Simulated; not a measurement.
# SmRh, PBE: a self-consistent calculation at fixed positions

Program: an electronic-structure code (development build), plane waves with its own PAW datasets. The cell is strained, with displaced atoms. It was generated, and needn't be a real material.

## Input

Lengths are in Å, energies in eV and positions fractional. Keys for the starting density, mixing and convergence are left out.

```yaml
crystal:
  lattice:
    - [3.529164, -0.006233, 0.003285]
    - [-0.006233, 3.521278, -0.009096]
    - [0.003285, -0.009096, 3.535026]
  atoms:
    - { symbol: Sm, position: [0.495051, 0.55639, 0.5453] }
    - { symbol: Rh, position: [0.967285, 0.975489, 0.931095] }
kpoints:
  mp_grid: { grid: [5, 5, 5], shift: [0.0, 0.0, 0.0] }
magnetization:
  spin_polarized: true
scf:
  occupations: { method: cold, width: 0.0171 }
hamiltonian:
  pseudopotentials: { kind: paw }
  xc: pbe
basis:
  ecutwfc: 420
```

## Result

- Free energy: -14647.9310 eV per cell, -7323.9655 eV per atom (its zero depends on the PAW datasets)
- Energy extrapolated to zero smearing: -14647.9310 eV per cell
- Valence electrons: 33
- k-points at the start of the run: 63
- Spin: collinear
- Total spin moment of the cell: about 5.4 μB

Electrons near each atom are the smooth valence density's integral over a sphere (radii in Å: Sm 1.40, Rh 1.40). The spheres may overlap, only waves up to 11 Å⁻¹ are summed, and the values aren't ionic charges. The spin moments are the program's own, from other spheres that don't overlap.

| Atom | Electrons | Spin moment, μB |
|---|---|---|
| Sm 1 | 13.91 | 5.31 |
| Rh 2 | 16.24 | -0.22 |

Long-wave Fourier components of the smooth valence density, as its integral over the cell times exp(-iG·r), in electrons:

| h k l | d, Å | Re | Im |
|---|---|---|---|
| 0 0 1 | 3.535 | 1.37 | 7.97 |
| 1 0 0 | 3.529 | 1.87 | 2.18 |
| 0 1 0 | 3.521 | 2.59 | 5.37 |
| 0 1 -1 | 2.501 | 15.8 | -2.98 |
| 1 0 1 | 2.500 | 14.1 | 3.59 |
| 1 -1 0 | 2.497 | 15.5 | 3.12 |
| 1 0 -1 | 2.495 | 15.5 | 0.17 |
| 0 1 1 | 2.488 | 13.1 | 0.76 |
| 1 1 0 | 2.488 | 15.0 | 0.92 |
| 1 -1 1 | 2.044 | 0.75 | 2.66 |
| 1 1 -1 | 2.037 | 1.50 | -0.29 |
| 1 -1 -1 | 2.035 | 2.15 | -5.83 |
| 1 1 1 | 2.033 | 0.39 | 7.86 |
| 0 0 2 | 1.768 | 6.86 | 1.99 |

This state isn't known to be the ground state. An open f shell has many self-consistent states, and a run often ends in a higher one.
